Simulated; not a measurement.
# ZnTl, B3LYP: a self-consistent calculation at fixed positions

Program: an electronic-structure code (development build), plane waves with its own PAW datasets. The system is an isolated atom, molecule or cluster in a periodic box.

## Input

Lengths are in Å, energies in eV and positions fractional. Keys for the starting density, mixing and convergence are left out.

```yaml
crystal:
  lattice:
    - [13.739547, 0.0, 0.0]
    - [0.0, 13.739547, 0.0]
    - [0.0, 0.0, 13.739547]
  atoms:
    - { symbol: Zn, position: [0.5, 0.5, 0.399982155], spin: 0.5 }
    - { symbol: Tl, position: [0.5, 0.5, 0.600017845], spin: 0.5 }
kpoints:
  mp_grid: { grid: [1, 1, 1], shift: [0, 0, 0] }
magnetization:
  spin_polarized: true
scf:
  occupations: { method: fermi_dirac }
hamiltonian:
  pseudopotentials: { kind: paw }
  xc: b3lyp
basis:
  ecutwfc: 420
```

## Result

- Free energy: -14784.2457 eV per cell, -7392.1228 eV per atom (its zero depends on the PAW datasets)
- Valence electrons: 25
- Spin: collinear
- Total spin moment of the cell: about 1.0 μB

Electrons near each atom are the smooth valence density's integral over a sphere (radii in Å: Zn 1.40, Tl 1.40). The spheres may overlap, only waves up to 11 Å⁻¹ are summed, and the values aren't ionic charges. The spin moments are the program's own, from other spheres that don't overlap.

| Atom | Electrons | Spin moment, μB |
|---|---|---|
| Zn 1 | 10.88 | 0.03 |
| Tl 2 | 11.18 | 0.12 |

Long-wave Fourier components of the smooth valence density, as its integral over the cell times exp(-iG·r), in electrons:

| h k l | d, Å | Re | Im |
|---|---|---|---|
| 0 0 1 | 13.739 | -19.7 | 0.47 |
| 0 1 0 | 13.739 | -24.2 | 0.00 |
| 1 0 0 | 13.739 | -24.2 | 0.00 |
| 0 1 1 | 9.715 | 19.1 | -0.35 |
| 0 1 -1 | 9.715 | 19.1 | 0.35 |
| 1 0 1 | 9.715 | 19.1 | -0.34 |
| 1 0 -1 | 9.715 | 19.1 | 0.34 |
| 1 1 0 | 9.715 | 23.4 | 0.00 |
| 1 -1 0 | 9.715 | 23.7 | 0.00 |
| 1 1 1 | 7.933 | -18.4 | 0.19 |
| 1 1 -1 | 7.933 | -18.4 | -0.19 |
| 1 -1 1 | 7.933 | -18.6 | 0.28 |
| 1 -1 -1 | 7.933 | -18.6 | -0.28 |
| 0 0 2 | 6.870 | 6.97 | -0.25 |

This state isn't known to be the ground state.
